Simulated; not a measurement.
# CRh2B2Pr, PBEsol: a self-consistent calculation at fixed positions

Program: an electronic-structure code (development build), plane waves with its own PAW datasets. The cell is a known structure type with other elements put in, at an estimated volume. It was generated, and needn't be a real material.

## Input

Lengths are in Å, energies in eV and positions fractional. Keys for the starting density, mixing and convergence are left out.

```yaml
crystal:
  lattice:
    - [0.0, 3.852181, 0.0]
    - [3.852181, 0.0, 0.0]
    - [1.92609, 1.92609, -5.100155]
  atoms:
    - { symbol: C, position: [0.0, 0.0, 0.0] }
    - { symbol: Rh, position: [0.75, 0.25, 0.5], spin: 1, spin_axis: [-0.67953, -0.30619, -0.66671] }
    - { symbol: Rh, position: [0.25, 0.75, 0.5], spin: 1, spin_axis: [-0.49948, -0.67112, 0.54783] }
    - { symbol: B, position: [0.14772, 0.14772, 0.70456] }
    - { symbol: B, position: [0.85228, 0.85228, 0.29544] }
    - { symbol: Pr, position: [0.5, 0.5, 0.0], spin: 2, spin_axis: [-0.86654, 0.14656, -0.47711] }
kpoints:
  mp_grid: { grid: [5, 5, 4], shift: [0.0, 0.0, 0.0] }
magnetization:
  noncollinear: true
  spin_orbit: false
scf:
  occupations: { method: fermi_dirac, width: 0.0979 }
hamiltonian:
  pseudopotentials: { kind: paw }
  xc: pbesol
basis:
  ecutwfc: 420
```

## Result

- Free energy: -20074.7114 eV per cell, -3345.7852 eV per atom (its zero depends on the PAW datasets)
- Energy extrapolated to zero smearing: -20074.5913 eV per cell
- Valence electrons: 57
- k-points at the start of the run: 55
- Spin: spinor wavefunctions
- Total spin moment of the cell: about (-1.4, 0.3, -0.9) μB

Electrons near each atom are the smooth valence density's integral over a sphere (radii in Å: C 1.06, Rh 1.40, B 1.15, Pr 1.40). The spheres may overlap, only waves up to 11 Å⁻¹ are summed, and the values aren't ionic charges. The spin moments are the program's own, under a smooth weight round each atom that overlaps its neighbours', so an atom can show some of a neighbour's spin and they needn't add up to the total.

| Atom | Electrons | Spin moment (x, y, z), μB |
|---|---|---|
| C 1 | 4.12 | 0.05, -0.01, 0.03 |
| Rh 2 | 16.64 | 0.07, -0.01, 0.04 |
| Rh 3 | 16.64 | 0.07, -0.01, 0.04 |
| B 4 | 3.40 | 0.01, 0.00, 0.01 |
| B 5 | 3.40 | 0.01, 0.00, 0.01 |
| Pr 6 | 10.43 | -1.40, 0.30, -0.88 |

Long-wave Fourier components of the smooth valence density, as its integral over the cell times exp(-iG·r), in electrons:

| h k l | d, Å | Re | Im |
|---|---|---|---|
| 0 0 1 | 5.100 | -17.3 | 0.00 |
| 0 1 0 | 3.604 | -2.12 | 0.00 |
| 1 0 0 | 3.604 | -2.12 | 0.00 |
| 0 1 1 | 3.604 | -2.12 | 0.00 |
| 1 0 1 | 3.604 | -2.12 | 0.00 |
| 1 -1 0 | 2.724 | -10.3 | 0.00 |
| 1 1 1 | 2.724 | -10.3 | 0.00 |
| 0 0 2 | 2.550 | 22.8 | 0.00 |
| 0 1 2 | 2.549 | -4.17 | 0.00 |
| 0 1 -1 | 2.549 | -4.17 | 0.00 |
| 1 0 2 | 2.549 | -4.17 | 0.00 |
| 1 0 -1 | 2.549 | -4.17 | 0.00 |
| 1 1 0 | 2.403 | 22.2 | 0.00 |
| 1 1 2 | 2.403 | 22.2 | 0.00 |

This state isn't known to be the ground state. An open f shell has many self-consistent states, and a run often ends in a higher one.
